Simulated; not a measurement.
# Sb3Rh3Mn3, r2SCAN: a self-consistent calculation at fixed positions

Program: an electronic-structure code (development build), plane waves with its own PAW datasets. The cell is a slab in vacuum. It was generated, and needn't be a real material.

## Input

Lengths are in Å, energies in eV and positions fractional. Keys for the starting density, mixing and convergence are left out.

```yaml
crystal:
  lattice:
    - [4.393274, 0.0, 0.0]
    - [2.188359, -3.804283, 0.0]
    - [0.0, 0.0, 20.456851]
  atoms:
    - { symbol: Sb, position: [0.238903, 0.315313, 0.156898], spin: 0.0 }
    - { symbol: Sb, position: [0.563409, 0.646255, 0.335952], spin: 0.0 }
    - { symbol: Sb, position: [0.912297, 0.015936, 0.505589], spin: 0.0 }
    - { symbol: Rh, position: [0.301151, 0.298475, 0.021558], spin: 1.0 }
    - { symbol: Rh, position: [0.576646, 0.625575, 0.198678], spin: 1.0 }
    - { symbol: Rh, position: [0.906896, 0.03334, 0.385952], spin: 1.0 }
    - { symbol: Mn, position: [0.669382, 0.591112, 0.065977], spin: 4.5 }
    - { symbol: Mn, position: [0.92769, 0.983974, 0.249432], spin: 4.5 }
    - { symbol: Mn, position: [0.249817, 0.351104, 0.418492], spin: 4.5 }
kpoints:
  mp_grid: { grid: [5, 5, 1], shift: [0.5, 0.5, 0.0] }
magnetization:
  spin_polarized: true
scf:
  occupations: { method: fermi_dirac, width: 0.016 }
hamiltonian:
  pseudopotentials: { kind: paw }
  xc: r2scan
basis:
  ecutwfc: 500
```

## Result

- Free energy: -50454.1292 eV per cell, -5606.0144 eV per atom (its zero depends on the PAW datasets)
- Energy extrapolated to zero smearing: -50454.1266 eV per cell
- Valence electrons: 141
- k-points at the start of the run: 13
- Spin: collinear
- Total spin moment of the cell: about 12.0 μB

Electrons near each atom are the smooth valence density's integral over a sphere (radii in Å: Sb 1.40, Rh 1.40, Mn 1.40). The spheres may overlap, only waves up to 11 Å⁻¹ are summed, and the values aren't ionic charges. The spin moments are the program's own, from other spheres that don't overlap.

| Atom | Electrons | Spin moment, μB |
|---|---|---|
| Sb 1 | 13.15 | -0.07 |
| Sb 2 | 13.18 | -0.08 |
| Sb 3 | 13.04 | -0.10 |
| Rh 4 | 16.05 | -0.11 |
| Rh 5 | 16.41 | -0.05 |
| Rh 6 | 16.58 | 0.11 |
| Mn 7 | 13.94 | 4.16 |
| Mn 8 | 13.97 | 4.08 |
| Mn 9 | 14.06 | 4.07 |

Long-wave Fourier components of the smooth valence density, as its integral over the cell times exp(-iG·r), in electrons:

| h k l | d, Å | Re | Im |
|---|---|---|---|
| 0 0 1 | 20.457 | -4.21 | -81.8 |
| 0 0 2 | 10.228 | 9.65 | 1.95 |
| 0 0 3 | 6.819 | 0.75 | -25.0 |
| 0 0 4 | 5.114 | 5.05 | 5.94 |
| 0 0 5 | 4.091 | 26.7 | -8.90 |
| 1 0 0 | 3.808 | 0.21 | 3.66 |
| 0 1 0 | 3.804 | -5.53 | -9.88 |
| 1 1 0 | 3.801 | 7.31 | -0.77 |
| 1 0 1 | 3.744 | -17.4 | -5.02 |
| 1 0 -1 | 3.744 | -30.5 | -13.1 |
| 0 1 1 | 3.740 | -24.7 | 4.23 |
| 0 1 -1 | 3.740 | -31.4 | -7.45 |
| 1 1 1 | 3.737 | -34.7 | -22.5 |
| 1 1 -1 | 3.737 | -17.8 | -5.39 |

This state isn't known to be the ground state.
